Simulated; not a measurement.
# B4COCl6, r2SCAN: a self-consistent calculation at fixed positions

Program: an electronic-structure code (development build), plane waves with its own PAW datasets. The cell is strained, with displaced atoms. It was generated, and needn't be a real material.

## Input

Lengths are in Å, energies in eV and positions fractional. Keys for the starting density, mixing and convergence are left out.

```yaml
crystal:
  lattice:
    - [5.641016, 3.222697, 2.603377]
    - [-5.622858, 3.23749, 2.544513]
    - [0.02189, -6.438799, 2.546722]
  atoms:
    - { symbol: B, position: [0.298266, 0.300013, 0.300374] }
    - { symbol: B, position: [0.318286, 0.322882, 0.069445] }
    - { symbol: B, position: [0.07422, 0.317732, 0.317461] }
    - { symbol: B, position: [0.317786, 0.066464, 0.315793] }
    - { symbol: C, position: [0.495237, 0.506169, 0.504063] }
    - { symbol: O, position: [0.644817, 0.64984, 0.652615] }
    - { symbol: Cl, position: [0.1172, 0.117584, 0.798233] }
    - { symbol: Cl, position: [0.79666, 0.121019, 0.122318] }
    - { symbol: Cl, position: [0.119745, 0.795806, 0.114481] }
    - { symbol: Cl, position: [0.540424, 0.534396, 0.08324] }
    - { symbol: Cl, position: [0.071783, 0.534168, 0.526808] }
    - { symbol: Cl, position: [0.537724, 0.076857, 0.532971] }
kpoints:
  mp_grid: { grid: [3, 3, 3], shift: [0.0, 0.0, 0.0] }
magnetization:
  spin_polarized: false
scf:
  occupations: { method: tetrahedron }
  lower_state_search: "off"
hamiltonian:
  pseudopotentials: { kind: paw }
  xc: r2scan
basis:
  ecutwfc: 500
```

## Result

- Free energy: -7954.4050 eV per cell, -662.8671 eV per atom (its zero depends on the PAW datasets)
- Valence electrons: 64
- k-points at the start of the run: 14
- Spin: not polarised

Electrons near each atom are the smooth valence density's integral over a sphere (radii in Å: B 1.15, C 1.06, O 0.95, Cl 1.28). The spheres may overlap, only waves up to 11 Å⁻¹ are summed, and the values aren't ionic charges.

| Atom | Electrons |
|---|---|
| B 1 | 3.81 |
| B 2 | 3.25 |
| B 3 | 3.26 |
| B 4 | 3.19 |
| C 5 | 4.96 |
| O 6 | 5.99 |
| Cl 7 | 6.32 |
| Cl 8 | 6.32 |
| Cl 9 | 6.33 |
| Cl 10 | 6.36 |
| Cl 11 | 6.36 |
| Cl 12 | 6.33 |

Long-wave Fourier components of the smooth valence density, as its integral over the cell times exp(-iG·r), in electrons:

| h k l | d, Å | Re | Im |
|---|---|---|---|
| 1 0 0 | 6.068 | -3.02 | -5.51 |
| 0 1 0 | 6.021 | -3.14 | -5.60 |
| 0 0 1 | 6.004 | -3.06 | -6.14 |
| 1 -1 0 | 5.632 | 8.62 | 0.24 |
| 0 1 -1 | 5.601 | 9.04 | -0.33 |
| 1 0 -1 | 5.588 | 8.87 | 0.08 |
| 1 -1 1 | 4.128 | 7.17 | 4.24 |
| 1 1 -1 | 4.104 | 6.94 | 4.01 |
| 1 -1 -1 | 4.088 | 7.08 | -5.25 |
| 1 0 1 | 3.586 | 1.40 | -0.61 |
| 1 1 0 | 3.582 | 1.43 | -0.74 |
| 0 1 1 | 3.563 | 1.12 | -0.20 |
| 2 -1 0 | 3.337 | -14.4 | 1.12 |
| 2 0 -1 | 3.322 | -14.5 | 0.84 |

This state isn't known to be the ground state.
